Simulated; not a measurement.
# Cd4Ir6K4, LDA: a self-consistent calculation at fixed positions

Program: an electronic-structure code (development build), plane waves with its own PAW datasets. The cell is a known structure type with other elements put in, at an estimated volume. It was generated, and needn't be a real material.

## Input

Lengths are in Å, energies in eV and positions fractional. Keys for the starting density, mixing and convergence are left out.

```yaml
crystal:
  lattice:
    - [6.645807, 0.0, 0.0]
    - [0.0, 6.962718, 0.0]
    - [-2.990054, 0.0, 6.130527]
  atoms:
    - { symbol: Cd, position: [0.33, 0.1243, 0.0676] }
    - { symbol: Cd, position: [0.67, 0.6243, 0.4324] }
    - { symbol: Cd, position: [0.67, 0.8757, 0.9324] }
    - { symbol: Cd, position: [0.33, 0.3757, 0.5676] }
    - { symbol: Ir, position: [0.3984, 0.3856, 0.2673] }
    - { symbol: Ir, position: [0.6016, 0.8856, 0.2327] }
    - { symbol: Ir, position: [0.6016, 0.6144, 0.7327] }
    - { symbol: Ir, position: [0.3984, 0.1144, 0.7673] }
    - { symbol: K, position: [0.1809, 0.8502, 0.4224] }
    - { symbol: K, position: [0.8191, 0.3502, 0.0776] }
    - { symbol: K, position: [0.8191, 0.1498, 0.5776] }
    - { symbol: K, position: [0.1809, 0.6498, 0.9224] }
    - { symbol: Ir, position: [0.0, 0.0, 0.0] }
    - { symbol: Ir, position: [0.0, 0.5, 0.5] }
kpoints:
  mp_grid: { grid: [3, 3, 3], shift: [0.5, 0.5, 0.5] }
magnetization:
  spin_polarized: false
scf:
  occupations: { method: fermi_dirac }
  lower_state_search: "off"
hamiltonian:
  pseudopotentials: { kind: paw }
  xc: lda
basis:
  ecutwfc: 420
```

## Result

- Free energy: -108406.0438 eV per cell, -7743.2888 eV per atom (its zero depends on the PAW datasets)
- Energy extrapolated to zero smearing: -108405.8040 eV per cell
- Valence electrons: 218
- k-points at the start of the run: 10
- Spin: not polarised

Electrons near each atom are the smooth valence density's integral over a sphere (radii in Å: Cd 1.40, Ir 1.40, K 1.40). The spheres may overlap, only waves up to 11 Å⁻¹ are summed, and the values aren't ionic charges.

| Atom | Electrons |
|---|---|
| Cd 1 | 20.11 |
| Cd 2 | 20.11 |
| Cd 3 | 20.11 |
| Cd 4 | 20.11 |
| Ir 5 | 16.46 |
| Ir 6 | 16.46 |
| Ir 7 | 16.46 |
| Ir 8 | 16.46 |
| K 9 | 8.06 |
| K 10 | 8.06 |
| K 11 | 8.06 |
| K 12 | 8.06 |
| Ir 13 | 16.43 |
| Ir 14 | 16.43 |

Long-wave Fourier components of the smooth valence density, as its integral over the cell times exp(-iG·r), in electrons:

| h k l | d, Å | Re | Im |
|---|---|---|---|
| 1 0 0 | 5.973 | -39.4 | 0.00 |
| 0 1 1 | 4.601 | 60.2 | 0.00 |
| 0 1 -1 | 4.601 | 60.2 | 0.00 |
| 1 1 0 | 4.534 | -41.8 | 0.00 |
| 1 -1 0 | 4.534 | 41.8 | 0.00 |
| 1 1 -1 | 4.414 | -3.27 | 0.00 |
| 1 -1 -1 | 4.414 | -3.27 | 0.00 |
| 0 2 0 | 3.481 | 22.2 | 0.00 |
| 1 0 -2 | 3.399 | 59.7 | 0.00 |
| 1 1 1 | 3.175 | -4.32 | 0.00 |
| 1 -1 1 | 3.175 | -4.32 | 0.00 |
| 0 0 2 | 3.065 | 27.8 | 0.00 |
| 1 1 -2 | 3.054 | -1.09 | 0.00 |
| 1 -1 -2 | 3.054 | 1.09 | 0.00 |

This state isn't known to be the ground state.
